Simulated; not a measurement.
# Cd3Nb, r2SCAN: a self-consistent calculation at fixed positions

Program: an electronic-structure code (development build), plane waves with its own PAW datasets. The cell matches entry 2310296 of the Crystallography Open Database, at 1.026 times its volume per atom.

## Input

Lengths are in Å, energies in eV and positions fractional. Keys for the starting density, mixing and convergence are left out.

```yaml
crystal:
  lattice:
    - [4.250957, 0.0, 0.0]
    - [0.0, 4.250957, 0.0]
    - [0.0, 0.0, 4.250957]
  atoms:
    - { symbol: Cd, position: [0.0, 0.5, 0.5] }
    - { symbol: Cd, position: [0.5, 0.0, 0.5] }
    - { symbol: Cd, position: [0.5, 0.5, 0.0] }
    - { symbol: Nb, position: [0.0, 0.0, 0.0] }
kpoints:
  mp_grid: { grid: [4, 4, 4], shift: [0.0, 0.0, 0.0] }
magnetization:
  spin_polarized: false
scf:
  occupations: { method: methfessel_paxton, width: 0.1932 }
  lower_state_search: "off"
hamiltonian:
  pseudopotentials: { kind: paw }
  xc: r2scan
basis:
  ecutwfc: 500
```

## Result

- Free energy: -29367.7440 eV per cell, -7341.9360 eV per atom (its zero depends on the PAW datasets)
- Energy extrapolated to zero smearing: -29367.7435 eV per cell
- Valence electrons: 73
- k-points at the start of the run: 10
- Spin: not polarised

Electrons near each atom are the smooth valence density's integral over a sphere (radii in Å: Cd 1.40, Nb 1.40). The spheres may overlap, only waves up to 11 Å⁻¹ are summed, and the values aren't ionic charges.

| Atom | Electrons |
|---|---|
| Cd 1 | 18.93 |
| Cd 2 | 18.93 |
| Cd 3 | 18.93 |
| Nb 4 | 11.13 |

Long-wave Fourier components of the smooth valence density, as its integral over the cell times exp(-iG·r), in electrons:

| h k l | d, Å | Re | Im |
|---|---|---|---|
| 0 0 1 | 4.251 | -6.96 | 0.00 |
| 0 1 0 | 4.251 | -6.96 | 0.00 |
| 1 0 0 | 4.251 | -6.96 | 0.00 |
| 0 1 1 | 3.006 | -6.84 | 0.00 |
| 0 1 -1 | 3.006 | -6.84 | 0.00 |
| 1 0 1 | 3.006 | -6.84 | 0.00 |
| 1 0 -1 | 3.006 | -6.84 | 0.00 |
| 1 1 0 | 3.006 | -6.84 | 0.00 |
| 1 -1 0 | 3.006 | -6.84 | 0.00 |
| 1 1 1 | 2.454 | 39.6 | 0.00 |
| 1 1 -1 | 2.454 | 39.6 | 0.00 |
| 1 -1 1 | 2.454 | 39.6 | 0.00 |
| 1 -1 -1 | 2.454 | 39.6 | 0.00 |
| 0 0 2 | 2.126 | 33.8 | 0.00 |

This state isn't known to be the ground state.
